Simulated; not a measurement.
# Mg3Dy, PBE: a self-consistent calculation at fixed positions

Program: an electronic-structure code (development build), plane waves with its own PAW datasets. The cell is strained, with displaced atoms. It was generated, and needn't be a real material.

## Input

Lengths are in Å, energies in eV and positions fractional. Keys for the starting density, mixing and convergence are left out.

```yaml
crystal:
  lattice:
    - [0.0332, 3.429926, 3.562821]
    - [3.611404, -0.052299, 3.648319]
    - [3.616505, 3.520525, -0.057399]
  atoms:
    - { symbol: Mg, position: [0.455856, 0.505814, 0.49293] }
    - { symbol: Mg, position: [0.273996, 0.321093, 0.238083] }
    - { symbol: Mg, position: [0.738074, 0.698592, 0.809244] }
    - { symbol: Dy, position: [0.967358, 0.04187, 0.043416] }
kpoints:
  mp_grid: { grid: [5, 4, 4], shift: [0.5, 0.0, 0.0] }
magnetization:
  spin_polarized: false
scf:
  occupations: { method: fermi_dirac }
  lower_state_search: "off"
hamiltonian:
  pseudopotentials: { kind: paw }
  xc: pbe
basis:
  ecutwfc: 420
```

## Result

- Free energy: -16372.5825 eV per cell, -4093.1456 eV per atom (its zero depends on the PAW datasets)
- Energy extrapolated to zero smearing: -16372.1727 eV per cell
- Valence electrons: 50
- k-points at the start of the run: 42
- Spin: not polarised

Electrons near each atom are the smooth valence density's integral over a sphere (radii in Å: Mg 1.40, Dy 1.40). The spheres may overlap, only waves up to 11 Å⁻¹ are summed, and the values aren't ionic charges.

| Atom | Electrons |
|---|---|
| Mg 1 | 9.01 |
| Mg 2 | 9.08 |
| Mg 3 | 9.05 |
| Dy 4 | 17.99 |

Long-wave Fourier components of the smooth valence density, as its integral over the cell times exp(-iG·r), in electrons:

| h k l | d, Å | Re | Im |
|---|---|---|---|
| 0 0 1 | 4.189 | 10.2 | -5.05 |
| 0 1 0 | 4.180 | 0.55 | -3.34 |
| 1 1 1 | 4.099 | 10.9 | -8.32 |
| 1 0 0 | 4.048 | 5.20 | 0.95 |
| 1 1 0 | 3.632 | 8.26 | 2.37 |
| 0 1 1 | 3.597 | 5.03 | -4.03 |
| 1 0 1 | 3.499 | 6.29 | 4.30 |
| 0 1 -1 | 2.572 | 28.5 | 0.48 |
| 1 2 1 | 2.566 | 25.5 | -7.80 |
| 1 0 -1 | 2.546 | 28.5 | 7.99 |
| 1 1 2 | 2.522 | 27.2 | -9.22 |
| 1 -1 0 | 2.494 | 28.3 | 7.22 |
| 2 1 1 | 2.471 | 27.7 | -1.28 |
| 1 2 0 | 2.208 | 12.6 | -5.84 |

This state isn't known to be the ground state.
